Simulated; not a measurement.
# Pd2SnSc, a composed functional: a self-consistent calculation at fixed positions

Program: an electronic-structure code (development build), plane waves with its own PAW datasets. The cell is a known structure type with other elements put in, at an estimated volume. It was generated, and needn't be a real material.

## Input

Lengths are in Å, energies in eV and positions fractional. Keys for the starting density, mixing and convergence are left out.

```yaml
crystal:
  lattice:
    - [0.0, 3.28172, 3.28172]
    - [3.28172, 0.0, 3.28172]
    - [3.28172, 3.28172, 0.0]
  atoms:
    - { symbol: Pd, position: [0.25, 0.25, 0.25] }
    - { symbol: Pd, position: [0.75, 0.75, 0.75] }
    - { symbol: Sn, position: [0.0, 0.0, 0.0] }
    - { symbol: Sc, position: [0.5, 0.5, 0.5] }
kpoints:
  mp_grid: { grid: [5, 5, 5], shift: [0.0, 0.0, 0.0] }
magnetization:
  spin_polarized: false
scf:
  occupations: { method: fermi_dirac, width: 0.0377 }
  lower_state_search: "off"
hamiltonian:
  pseudopotentials: { kind: paw }
  xc:
    exchange: { pbe: { weight: 1.0, kappa: 0.498, mu: 0.1168 } }
    correlation: lda
basis:
  ecutwfc: 420
```

## Result

- Free energy: -22000.5358 eV per cell, -5500.1339 eV per atom (its zero depends on the PAW datasets)
- Energy extrapolated to zero smearing: -22000.5280 eV per cell
- Valence electrons: 61
- k-points at the start of the run: 10
- Spin: not polarised

Electrons near each atom are the smooth valence density's integral over a sphere (radii in Å: Pd 1.40, Sn 1.40, Sc 1.40). The spheres may overlap, only waves up to 11 Å⁻¹ are summed, and the values aren't ionic charges.

| Atom | Electrons |
|---|---|
| Pd 1 | 17.40 |
| Pd 2 | 17.40 |
| Sn 3 | 12.41 |
| Sc 4 | 9.61 |

Long-wave Fourier components of the smooth valence density, as its integral over the cell times exp(-iG·r), in electrons:

| h k l | d, Å | Re | Im |
|---|---|---|---|
| 0 0 1 | 3.789 | 2.21 | 0.00 |
| 0 1 0 | 3.789 | 2.21 | 0.00 |
| 1 0 0 | 3.789 | 2.21 | 0.00 |
| 1 1 1 | 3.789 | 2.21 | 0.00 |
| 0 1 1 | 3.282 | -9.42 | 0.00 |
| 1 0 1 | 3.282 | -9.42 | 0.00 |
| 1 1 0 | 3.282 | -9.42 | 0.00 |
| 1 -1 0 | 2.321 | 29.3 | 0.00 |
| 0 1 -1 | 2.321 | 29.3 | 0.00 |
| 1 0 -1 | 2.321 | 29.3 | 0.00 |
| 1 2 1 | 2.321 | 29.3 | 0.00 |
| 2 1 1 | 2.321 | 29.3 | 0.00 |
| 1 1 2 | 2.321 | 29.3 | 0.00 |
| 0 1 2 | 1.979 | 1.13 | 0.00 |

This state isn't known to be the ground state.
